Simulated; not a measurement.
# Ba2O6NH3, a composed functional: a self-consistent calculation at fixed positions

Program: an electronic-structure code (development build), plane waves with its own PAW datasets. The cell comes from a database entry, at a slightly scaled volume.

## Input

Lengths are in Å, energies in eV and positions fractional. Keys for the starting density, mixing and convergence are left out.

```yaml
crystal:
  lattice:
    - [3.470209, 6.010577, 0.0]
    - [-3.470209, 6.010577, 0.0]
    - [0.0, 0.0, 3.821254]
  atoms:
    - { symbol: Ba, position: [0.3333, 0.3334, 0.0] }
    - { symbol: Ba, position: [0.6667, 0.6666, 0.0] }
    - { symbol: O, position: [0.1796, 0.0, 0.0] }
    - { symbol: O, position: [0.0, 0.8204, 0.0] }
    - { symbol: O, position: [0.8204, 0.1796, 0.0] }
    - { symbol: "N", position: [0.0, 0.0, 0.0] }
    - { symbol: O, position: [0.4486, 0.5514, 0.5] }
    - { symbol: O, position: [0.5514, 0.0, 0.5] }
    - { symbol: O, position: [0.0, 0.4486, 0.5] }
    - { symbol: H, position: [0.308161, 0.691839, 0.5] }
    - { symbol: H, position: [0.691839, 0.0, 0.5] }
    - { symbol: H, position: [0.0, 0.308161, 0.5] }
kpoints:
  mp_grid: { grid: [3, 3, 5], shift: [0.0, 0.0, 0.5] }
magnetization:
  spin_polarized: false
scf:
  occupations: { method: gaussian, width: 0.0209 }
  lower_state_search: "off"
hamiltonian:
  pseudopotentials: { kind: paw }
  xc: { exchange: { rpw86: 0.85, pbe: 0.15 }, correlation: pbesol }
basis:
  ecutwfc: 420
```

## Result

- Free energy: -15898.4061 eV per cell, -1324.8672 eV per atom (its zero depends on the PAW datasets)
- Energy extrapolated to zero smearing: -15898.4061 eV per cell
- Valence electrons: 64
- k-points at the start of the run: 12
- Spin: not polarised

Electrons near each atom are the smooth valence density's integral over a sphere (radii in Å: Ba 1.40, O 0.95, N 1.02, H 0.66). The spheres may overlap, only waves up to 11 Å⁻¹ are summed, and the values aren't ionic charges.

| Atom | Electrons |
|---|---|
| Ba 1 | 7.36 |
| Ba 2 | 7.36 |
| O 3 | 5.99 |
| O 4 | 5.99 |
| O 5 | 5.99 |
| N 6 | 6.80 |
| O 7 | 5.81 |
| O 8 | 5.81 |
| O 9 | 5.81 |
| H 10 | 1.05 |
| H 11 | 1.05 |
| H 12 | 1.05 |

Long-wave Fourier components of the smooth valence density, as its integral over the cell times exp(-iG·r), in electrons:

| h k l | d, Å | Re | Im |
|---|---|---|---|
| 0 1 0 | 6.011 | 2.31 | 0.00 |
| 1 1 0 | 6.011 | 2.32 | 0.00 |
| 1 0 0 | 6.011 | 2.32 | 0.00 |
| 0 0 1 | 3.821 | 11.0 | 0.00 |
| 1 2 0 | 3.470 | 6.66 | 2.74 |
| 1 -1 0 | 3.470 | 6.66 | 2.74 |
| 2 1 0 | 3.470 | 6.66 | -2.74 |
| 0 1 1 | 3.225 | 12.0 | 0.00 |
| 0 1 -1 | 3.225 | 12.0 | 0.00 |
| 1 0 1 | 3.225 | 12.0 | 0.00 |
| 1 0 -1 | 3.225 | 12.0 | 0.00 |
| 1 1 1 | 3.225 | 12.0 | 0.00 |
| 1 1 -1 | 3.225 | 12.0 | 0.00 |
| 0 2 0 | 3.005 | 9.79 | 0.00 |

This state isn't known to be the ground state.
